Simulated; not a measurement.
# Cs2SbAgCl6, PBEsol: a self-consistent calculation at fixed positions

Program: an electronic-structure code (development build), plane waves with its own PAW datasets. The cell is strained, with displaced atoms. It was generated, and needn't be a real material.

## Input

Lengths are in Å, energies in eV and positions fractional. Keys for the starting density, mixing and convergence are left out.

```yaml
crystal:
  lattice:
    - [-0.043615, 5.234429, 5.193687]
    - [5.182355, -0.021259, 5.171332]
    - [5.265528, 5.295246, -0.104432]
  atoms:
    - { symbol: Cs, position: [0.24169, 0.219972, 0.302509] }
    - { symbol: Cs, position: [0.709099, 0.790423, 0.759185] }
    - { symbol: Sb, position: [0.001893, 0.98424, 0.997112] }
    - { symbol: Ag, position: [0.507451, 0.490403, 0.504012] }
    - { symbol: Cl, position: [0.755037, 0.201536, 0.287002] }
    - { symbol: Cl, position: [0.250757, 0.751258, 0.243062] }
    - { symbol: Cl, position: [0.230707, 0.754879, 0.780005] }
    - { symbol: Cl, position: [0.763059, 0.216917, 0.758115] }
    - { symbol: Cl, position: [0.282826, 0.263988, 0.724027] }
    - { symbol: Cl, position: [0.739717, 0.752387, 0.262984] }
kpoints:
  mp_grid: { grid: [3, 3, 3], shift: [0.0, 0.5, 0.0] }
magnetization:
  spin_polarized: false
scf:
  occupations: { method: fermi_dirac }
  lower_state_search: "off"
hamiltonian:
  pseudopotentials: { kind: paw }
  xc: pbesol
basis:
  ecutwfc: 420
```

## Result

- Free energy: -31479.0449 eV per cell, -3147.9045 eV per atom (its zero depends on the PAW datasets)
- Energy extrapolated to zero smearing: -31479.0446 eV per cell
- Valence electrons: 94
- k-points at the start of the run: 14
- Spin: not polarised

Electrons near each atom are the smooth valence density's integral over a sphere (radii in Å: Cs 1.40, Sb 1.40, Ag 1.40, Cl 1.28). The spheres may overlap, only waves up to 11 Å⁻¹ are summed, and the values aren't ionic charges.

| Atom | Electrons |
|---|---|
| Cs 1 | 6.68 |
| Cs 2 | 6.69 |
| Sb 3 | 12.99 |
| Ag 4 | 18.02 |
| Cl 5 | 6.21 |
| Cl 6 | 6.20 |
| Cl 7 | 6.27 |
| Cl 8 | 6.23 |
| Cl 9 | 6.24 |
| Cl 10 | 6.20 |

Long-wave Fourier components of the smooth valence density, as its integral over the cell times exp(-iG·r), in electrons:

| h k l | d, Å | Re | Im |
|---|---|---|---|
| 0 0 1 | 6.160 | -7.25 | 0.94 |
| 1 0 0 | 6.066 | -5.86 | 0.58 |
| 0 1 0 | 6.031 | 1.40 | 0.44 |
| 1 1 1 | 5.998 | -4.18 | 1.31 |
| 1 0 1 | 5.275 | 27.8 | -2.32 |
| 0 1 1 | 5.245 | 27.9 | 6.46 |
| 1 1 0 | 5.233 | 27.7 | 3.85 |
| 1 0 -1 | 3.750 | 24.2 | 0.65 |
| 0 1 -1 | 3.744 | 23.0 | 6.29 |
| 1 1 2 | 3.733 | 23.8 | -0.18 |
| 1 -1 0 | 3.706 | 23.7 | 0.77 |
| 2 1 1 | 3.687 | 23.9 | 2.19 |
| 1 2 1 | 3.660 | 23.6 | 3.45 |
| 1 0 2 | 3.204 | -4.24 | 1.31 |

This state isn't known to be the ground state.
